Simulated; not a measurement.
# Ag3VBr4, HSE06: a self-consistent calculation at fixed positions

Program: an electronic-structure code (development build), plane waves with its own PAW datasets. The cell is a known structure type with other elements put in, at an estimated volume. It was generated, and needn't be a real material.

## Input

Lengths are in Å, energies in eV and positions fractional. Keys for the starting density, mixing and convergence are left out.

```yaml
crystal:
  lattice:
    - [0.0, 6.161136, 0.0]
    - [6.161136, 0.0, 0.0]
    - [3.080568, 3.080568, -6.017671]
  atoms:
    - { symbol: Ag, position: [0.5, 0.5, 0.0] }
    - { symbol: V, position: [0.0, 0.0, 0.0] }
    - { symbol: Ag, position: [0.25, 0.75, 0.5] }
    - { symbol: Ag, position: [0.75, 0.25, 0.5] }
    - { symbol: Br, position: [0.0989, 0.7005, 0.2006] }
    - { symbol: Br, position: [0.2995, 0.2995, 0.7994] }
    - { symbol: Br, position: [0.7005, 0.0989, 0.2006] }
    - { symbol: Br, position: [0.9011, 0.9011, 0.7994] }
kpoints:
  mp_grid: { grid: [2, 2, 2], shift: [0, 0, 0] }
magnetization:
  spin_polarized: false
scf:
  occupations: { method: fermi_dirac }
hamiltonian:
  pseudopotentials: { kind: paw }
  xc: hse06
basis:
  ecutwfc: 420
```

## Result

The hybrid ran on the mesh above. Its free energy and density were then corrected to a 4×4×3 mesh, by adding the change that a PBE run showed between the two meshes.

- Free energy: -36830.7374 eV per cell, -4603.8422 eV per atom (its zero depends on the PAW datasets)
- Valence electrons: 98
- k-points at the start of the run: 4
- Spin: not polarised

Electrons near each atom are the smooth valence density's integral over a sphere (radii in Å: Ag 1.40, V 1.40, Br 1.40). The spheres may overlap, only waves up to 11 Å⁻¹ are summed, and the values aren't ionic charges.

| Atom | Electrons |
|---|---|
| Ag 1 | 17.84 |
| V 2 | 13.60 |
| Ag 3 | 17.87 |
| Ag 4 | 17.87 |
| Br 5 | 6.35 |
| Br 6 | 6.35 |
| Br 7 | 6.35 |
| Br 8 | 6.35 |

Long-wave Fourier components of the smooth valence density, as its integral over the cell times exp(-iG·r), in electrons:

| h k l | d, Å | Re | Im |
|---|---|---|---|
| 0 0 1 | 6.018 | 1.32 | 0.00 |
| 0 1 0 | 5.484 | 0.02 | 0.00 |
| 0 1 1 | 5.484 | 0.02 | 0.00 |
| 1 0 0 | 5.484 | 0.02 | 0.00 |
| 1 0 1 | 5.484 | 0.02 | 0.00 |
| 1 1 1 | 4.357 | -3.35 | 0.00 |
| 1 -1 0 | 4.357 | -3.35 | 0.00 |
| 1 1 0 | 3.529 | 51.8 | 12.6 |
| 1 1 2 | 3.529 | 51.8 | -12.6 |
| 1 -1 1 | 3.529 | 51.8 | 12.6 |
| 1 -1 -1 | 3.529 | 51.8 | -12.6 |
| 0 1 2 | 3.362 | -5.98 | 0.00 |
| 0 1 -1 | 3.362 | -5.98 | 0.00 |
| 1 0 2 | 3.362 | -5.98 | 0.00 |

This state isn't known to be the ground state.
